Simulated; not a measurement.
# As4Bi2, r2SCAN: a self-consistent calculation at fixed positions

Program: an electronic-structure code (development build), plane waves with its own PAW datasets. The cell is a known structure type with other elements put in, then strained and with its atoms displaced. It was generated, and needn't be a real material.

## Input

Lengths are in Å, energies in eV and positions fractional. Keys for the starting density, mixing and convergence are left out.

```yaml
crystal:
  lattice:
    - [3.977125, -0.017974, 0.029726]
    - [-0.017974, 4.028985, -0.012504]
    - [0.060882, -0.025609, 8.127344]
  atoms:
    - { symbol: As, position: [0.978896, 0.497751, 0.309071] }
    - { symbol: As, position: [0.53581, 0.041198, 0.658739] }
    - { symbol: As, position: [0.017502, 0.970333, 0.97724] }
    - { symbol: As, position: [0.442109, 0.485296, 0.026402] }
    - { symbol: Bi, position: [0.008111, 0.563379, 0.706825] }
    - { symbol: Bi, position: [0.50867, 0.993213, 0.228343] }
kpoints:
  mp_grid: { grid: [5, 5, 3], shift: [0.5, 0.5, 0.0] }
magnetization:
  spin_polarized: false
scf:
  occupations: { method: fermi_dirac, width: 0.0205 }
  lower_state_search: "off"
hamiltonian:
  pseudopotentials: { kind: paw }
  xc: r2scan
basis:
  ecutwfc: 500
```

## Result

- Free energy: -44275.7447 eV per cell, -7379.2908 eV per atom (its zero depends on the PAW datasets)
- Energy extrapolated to zero smearing: -44275.7413 eV per cell
- Valence electrons: 90
- k-points at the start of the run: 38
- Spin: not polarised

Electrons near each atom are the smooth valence density's integral over a sphere (radii in Å: As 1.40, Bi 1.40). The spheres may overlap, only waves up to 11 Å⁻¹ are summed, and the values aren't ionic charges.

| Atom | Electrons |
|---|---|
| As 1 | 13.98 |
| As 2 | 13.99 |
| As 3 | 14.11 |
| As 4 | 14.18 |
| Bi 5 | 12.85 |
| Bi 6 | 12.98 |

Long-wave Fourier components of the smooth valence density, as its integral over the cell times exp(-iG·r), in electrons:

| h k l | d, Å | Re | Im |
|---|---|---|---|
| 0 0 1 | 8.127 | 13.2 | -1.97 |
| 0 0 2 | 4.063 | -9.70 | -11.3 |
| 0 1 0 | 4.029 | 0.27 | 2.27 |
| 1 0 0 | 3.977 | 0.88 | -1.25 |
| 0 1 -1 | 3.618 | 2.97 | -3.64 |
| 0 1 1 | 3.601 | 0.35 | 7.15 |
| 1 0 1 | 3.593 | -1.41 | -4.79 |
| 1 0 -1 | 3.551 | -0.91 | -8.68 |
| 0 1 -2 | 2.870 | 3.43 | 6.94 |
| 1 0 2 | 2.864 | -1.50 | 12.8 |
| 0 1 2 | 2.852 | 0.62 | -8.48 |
| 1 -1 0 | 2.843 | -15.0 | -3.50 |
| 1 0 -2 | 2.821 | -1.93 | -25.0 |
| 1 1 0 | 2.818 | -13.7 | 11.4 |

This state isn't known to be the ground state.
